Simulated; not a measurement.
# TaC, a composed functional: a self-consistent calculation at fixed positions

Program: an electronic-structure code (development build), plane waves with its own PAW datasets. The cell matches entry 1010654 of the Crystallography Open Database, at 1.025 times its volume per atom.

## Input

Lengths are in Å, energies in eV and positions fractional. Keys for the starting density, mixing and convergence are left out.

```yaml
crystal:
  lattice:
    - [0.0, 2.241133, 2.241133]
    - [2.241133, 0.0, 2.241133]
    - [2.241133, 2.241133, 0.0]
  atoms:
    - { symbol: Ta, position: [0.0, 0.0, 0.0] }
    - { symbol: C, position: [0.5, 0.5, 0.5] }
kpoints:
  mp_grid: { grid: [4, 4, 4], shift: [0, 0, 0] }
magnetization:
  spin_polarized: false
scf:
  occupations: { method: fermi_dirac }
hamiltonian:
  pseudopotentials: { kind: paw }
  xc:
    exchange: pbe
    correlation: pbe
    exx: { coeff: 0.162, omega: 0.203 }
basis:
  ecutwfc: 420
```

## Result

The hybrid ran on the mesh above. Its free energy and density were then corrected to a 7×7×7 mesh, by adding the change that a PBE run showed between the two meshes.

- Free energy: -10184.8405 eV per cell, -5092.4202 eV per atom (its zero depends on the PAW datasets)
- Valence electrons: 17
- k-points at the start of the run: 8
- Spin: not polarised

Electrons near each atom are the smooth valence density's integral over a sphere (radii in Å: Ta 1.40, C 1.06). The spheres may overlap, only waves up to 11 Å⁻¹ are summed, and the values aren't ionic charges.

| Atom | Electrons |
|---|---|
| Ta 1 | 11.50 |
| C 2 | 4.07 |

Long-wave Fourier components of the smooth valence density, as its integral over the cell times exp(-iG·r), in electrons:

| h k l | d, Å | Re | Im |
|---|---|---|---|
| 0 0 1 | 2.588 | 3.35 | 0.00 |
| 0 1 0 | 2.588 | 3.35 | 0.00 |
| 1 0 0 | 2.588 | 3.35 | 0.00 |
| 1 1 1 | 2.588 | 3.35 | 0.00 |
| 0 1 1 | 2.241 | 5.84 | 0.00 |
| 1 0 1 | 2.241 | 5.84 | 0.00 |
| 1 1 0 | 2.241 | 5.84 | 0.00 |
| 0 1 -1 | 1.585 | 2.44 | 0.00 |
| 1 0 -1 | 1.585 | 2.44 | 0.00 |
| 1 1 2 | 1.585 | 2.44 | 0.00 |
| 1 2 1 | 1.585 | 2.44 | 0.00 |
| 1 -1 0 | 1.585 | 2.44 | 0.00 |
| 2 1 1 | 1.585 | 2.44 | 0.00 |
| 0 1 2 | 1.351 | 0.78 | 0.00 |

This state isn't known to be the ground state.
